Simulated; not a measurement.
# Sc2Al2O2C2, a composed functional: a self-consistent calculation at fixed positions

Program: an electronic-structure code (development build), plane waves with its own PAW datasets. The cell is strained, with displaced atoms. It was generated, and needn't be a real material.

## Input

Lengths are in Å, energies in eV and positions fractional. Keys for the starting density, mixing and convergence are left out.

```yaml
crystal:
  lattice:
    - [1.644088, 2.885504, -0.011624]
    - [-1.663323, 2.896609, -0.010965]
    - [0.004381, -1.967534, 10.182916]
  atoms:
    - { symbol: Sc, position: [0.009074, 0.991331, 0.995192] }
    - { symbol: Sc, position: [0.506587, 0.491109, 0.49924] }
    - { symbol: Al, position: [0.733644, 0.760331, 0.21893] }
    - { symbol: Al, position: [0.302656, 0.24685, 0.79014] }
    - { symbol: O, position: [0.180673, 0.202089, 0.594136] }
    - { symbol: O, position: [0.775024, 0.814832, 0.405163] }
    - { symbol: C, position: [0.608824, 0.60719, 0.858103] }
    - { symbol: C, position: [0.383857, 0.3608, 0.144122] }
kpoints:
  mp_grid: { grid: [6, 6, 2], shift: [0.5, 0.5, 0.0] }
magnetization:
  spin_polarized: false
scf:
  occupations: { method: fermi_dirac }
  lower_state_search: "off"
hamiltonian:
  pseudopotentials: { kind: paw }
  xc:
    exchange: { pbe: { weight: 1.0, kappa: 1.121, mu: 0.1416 } }
    correlation: lyp
basis:
  ecutwfc: 420
```

## Result

- Free energy: -6912.6601 eV per cell, -864.0825 eV per atom (its zero depends on the PAW datasets)
- Energy extrapolated to zero smearing: -6912.6587 eV per cell
- Valence electrons: 48
- k-points at the start of the run: 36
- Spin: not polarised

Electrons near each atom are the smooth valence density's integral over a sphere (radii in Å: Sc 1.40, Al 1.40, O 0.95, C 1.06). The spheres may overlap, only waves up to 11 Å⁻¹ are summed, and the values aren't ionic charges.

| Atom | Electrons |
|---|---|
| Sc 1 | 9.81 |
| Sc 2 | 9.91 |
| Al 3 | 2.87 |
| Al 4 | 2.83 |
| O 5 | 5.74 |
| O 6 | 5.78 |
| C 7 | 3.95 |
| C 8 | 3.87 |

Long-wave Fourier components of the smooth valence density, as its integral over the cell times exp(-iG·r), in electrons:

| h k l | d, Å | Re | Im |
|---|---|---|---|
| 0 0 1 | 10.175 | -3.67 | 0.16 |
| 0 0 2 | 5.088 | 17.0 | 0.79 |
| 0 0 3 | 3.392 | -4.19 | 0.76 |
| 1 1 -1 | 2.880 | -0.67 | -0.53 |
| 0 1 0 | 2.865 | -0.31 | -0.52 |
| 1 0 0 | 2.849 | -1.25 | 0.20 |
| 1 1 0 | 2.836 | 4.79 | -0.38 |
| 0 1 -1 | 2.831 | 4.69 | 0.92 |
| 1 0 -1 | 2.816 | 4.64 | -1.66 |
| 1 1 -2 | 2.711 | 9.90 | -0.82 |
| 0 1 1 | 2.691 | 9.57 | 0.26 |
| 1 0 1 | 2.676 | 9.99 | -0.16 |
| 0 1 -2 | 2.608 | 11.6 | -0.34 |
| 1 1 1 | 2.605 | 11.5 | 1.26 |

This state isn't known to be the ground state.
